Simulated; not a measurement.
# LaSn3, HSE06: a self-consistent calculation at fixed positions

Program: an electronic-structure code (development build), plane waves with its own PAW datasets. The cell matches entry 1539055 of the Crystallography Open Database, at 1.006 times its volume per atom.

## Input

Lengths are in Å, energies in eV and positions fractional. Keys for the starting density, mixing and convergence are left out.

```yaml
crystal:
  lattice:
    - [4.79162288, 0.0, 0.0]
    - [0.0, 4.79162288, 0.0]
    - [0.0, 0.0, 4.79162288]
  atoms:
    - { symbol: La, position: [0.0, 0.0, 0.0] }
    - { symbol: Sn, position: [0.0, 0.5, 0.5] }
    - { symbol: Sn, position: [0.5, 0.0, 0.5] }
    - { symbol: Sn, position: [0.5, 0.5, 0.0] }
kpoints:
  mp_grid: { grid: [2, 2, 2], shift: [0, 0, 0] }
magnetization:
  spin_polarized: false
scf:
  occupations: { method: methfessel_paxton, width: 0.0896 }
hamiltonian:
  pseudopotentials: { kind: paw }
  xc: hse06
basis:
  ecutwfc: 420
```

## Result

The hybrid ran on the mesh above. Its free energy and density were then corrected to a 4×4×4 mesh, by adding the change that a PBE run showed between the two meshes.

- Free energy: -24341.9555 eV per cell, -6085.4889 eV per atom (its zero depends on the PAW datasets)
- Valence electrons: 53
- k-points at the start of the run: 4
- Spin: not polarised

Electrons near each atom are the smooth valence density's integral over a sphere (radii in Å: La 1.40, Sn 1.40). The spheres may overlap, only waves up to 11 Å⁻¹ are summed, and the values aren't ionic charges.

| Atom | Electrons |
|---|---|
| La 1 | 8.18 |
| Sn 2 | 12.19 |
| Sn 3 | 12.19 |
| Sn 4 | 12.19 |

Long-wave Fourier components of the smooth valence density, as its integral over the cell times exp(-iG·r), in electrons:

| h k l | d, Å | Re | Im |
|---|---|---|---|
| 0 0 1 | 4.792 | -3.96 | 0.00 |
| 0 1 0 | 4.792 | -3.96 | 0.00 |
| 1 0 0 | 4.792 | -3.96 | 0.00 |
| 0 1 1 | 3.388 | -4.29 | 0.00 |
| 0 1 -1 | 3.388 | -4.29 | 0.00 |
| 1 0 1 | 3.388 | -4.29 | 0.00 |
| 1 0 -1 | 3.388 | -4.29 | 0.00 |
| 1 1 0 | 3.388 | -4.29 | 0.00 |
| 1 -1 0 | 3.388 | -4.29 | 0.00 |
| 1 1 1 | 2.766 | 26.0 | 0.00 |
| 1 1 -1 | 2.766 | 26.0 | 0.00 |
| 1 -1 1 | 2.766 | 26.0 | 0.00 |
| 1 -1 -1 | 2.766 | 26.0 | 0.00 |
| 0 0 2 | 2.396 | 21.9 | 0.00 |

This state isn't known to be the ground state.
